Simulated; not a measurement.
# Cl8Li6Co, a composed functional: a self-consistent calculation at fixed positions

Program: an electronic-structure code (development build), plane waves with its own PAW datasets. The cell is a crystal's, with a point defect. It was generated, and needn't be a real material.

## Input

Lengths are in Å, energies in eV and positions fractional. Keys for the starting density, mixing and convergence are left out.

```yaml
crystal:
  lattice:
    - [0.121961, 4.937497, 4.923302]
    - [5.109497, -0.036237, 5.0815]
    - [4.975758, 4.961956, 0.097503]
  atoms:
    - { symbol: Cl, position: [0.714929, 0.239238, 0.292105] }
    - { symbol: Cl, position: [0.222172, 0.763025, 0.283573] }
    - { symbol: Cl, position: [0.292693, 0.742977, 0.729649] }
    - { symbol: Cl, position: [0.760251, 0.263298, 0.755734] }
    - { symbol: Cl, position: [0.217419, 0.220155, 0.812526] }
    - { symbol: Li, position: [0.803408, 0.757037, 0.19756] }
    - { symbol: Cl, position: [0.226033, 0.332395, 0.231361] }
    - { symbol: Cl, position: [0.76274, 0.770695, 0.719982] }
    - { symbol: Li, position: [0.499323, 0.981215, 0.015253] }
    - { symbol: Li, position: [0.443697, 0.987822, 0.533992] }
    - { symbol: Li, position: [0.962574, 0.505933, 0.523781] }
    - { symbol: Li, position: [0.979802, 0.489072, 0.062876] }
    - { symbol: Cl, position: [0.521365, 0.521076, 0.990548] }
    - { symbol: Li, position: [0.986041, 0.041187, 0.507507] }
    - { symbol: Co, position: [0.009846, 0.964387, 0.986229] }
kpoints:
  mp_grid: { grid: [3, 3, 3], shift: [0.5, 0.5, 0.5] }
magnetization:
  spin_polarized: false
scf:
  occupations: { method: fermi_dirac }
  lower_state_search: "off"
hamiltonian:
  pseudopotentials: { kind: paw }
  xc: { exchange: r2scan, correlation: pbe }
basis:
  ecutwfc: 500
```

## Result

- Free energy: -15041.9374 eV per cell, -1002.7958 eV per atom (its zero depends on the PAW datasets)
- Energy extrapolated to zero smearing: -15041.8046 eV per cell
- Valence electrons: 91
- k-points at the start of the run: 14
- Spin: not polarised

Electrons near each atom are the smooth valence density's integral over a sphere (radii in Å: Cl 1.28, Li 1.40, Co 1.39). The spheres may overlap, only waves up to 11 Å⁻¹ are summed, and the values aren't ionic charges.

| Atom | Electrons |
|---|---|
| Cl 1 | 6.25 |
| Cl 2 | 6.28 |
| Cl 3 | 6.36 |
| Cl 4 | 6.35 |
| Cl 5 | 6.34 |
| Li 6 | 2.92 |
| Cl 7 | 6.35 |
| Cl 8 | 6.31 |
| Li 9 | 2.63 |
| Li 10 | 3.14 |
| Li 11 | 3.02 |
| Li 12 | 2.91 |
| Cl 13 | 6.38 |
| Li 14 | 2.88 |
| Co 15 | 16.37 |

Long-wave Fourier components of the smooth valence density, as its integral over the cell times exp(-iG·r), in electrons:

| h k l | d, Å | Re | Im |
|---|---|---|---|
| 0 1 0 | 5.862 | 10.9 | 1.16 |
| 1 1 1 | 5.805 | 20.8 | 0.17 |
| 0 0 1 | 5.655 | 17.8 | 5.00 |
| 1 0 0 | 5.618 | 14.2 | -3.34 |
| 0 1 1 | 4.977 | 3.63 | 5.69 |
| 1 0 1 | 4.968 | 3.95 | -2.99 |
| 1 1 0 | 4.949 | 17.5 | 0.57 |
| 1 2 1 | 3.603 | 7.12 | 2.34 |
| 0 1 -1 | 3.527 | 9.40 | -2.39 |
| 1 -1 0 | 3.519 | 8.38 | -2.14 |
| 1 1 2 | 3.513 | 8.97 | 7.03 |
| 2 1 1 | 3.485 | 9.69 | 3.60 |
| 1 0 -1 | 3.422 | 10.6 | -1.05 |
| 0 2 1 | 3.047 | 16.8 | 3.69 |

This state isn't known to be the ground state.
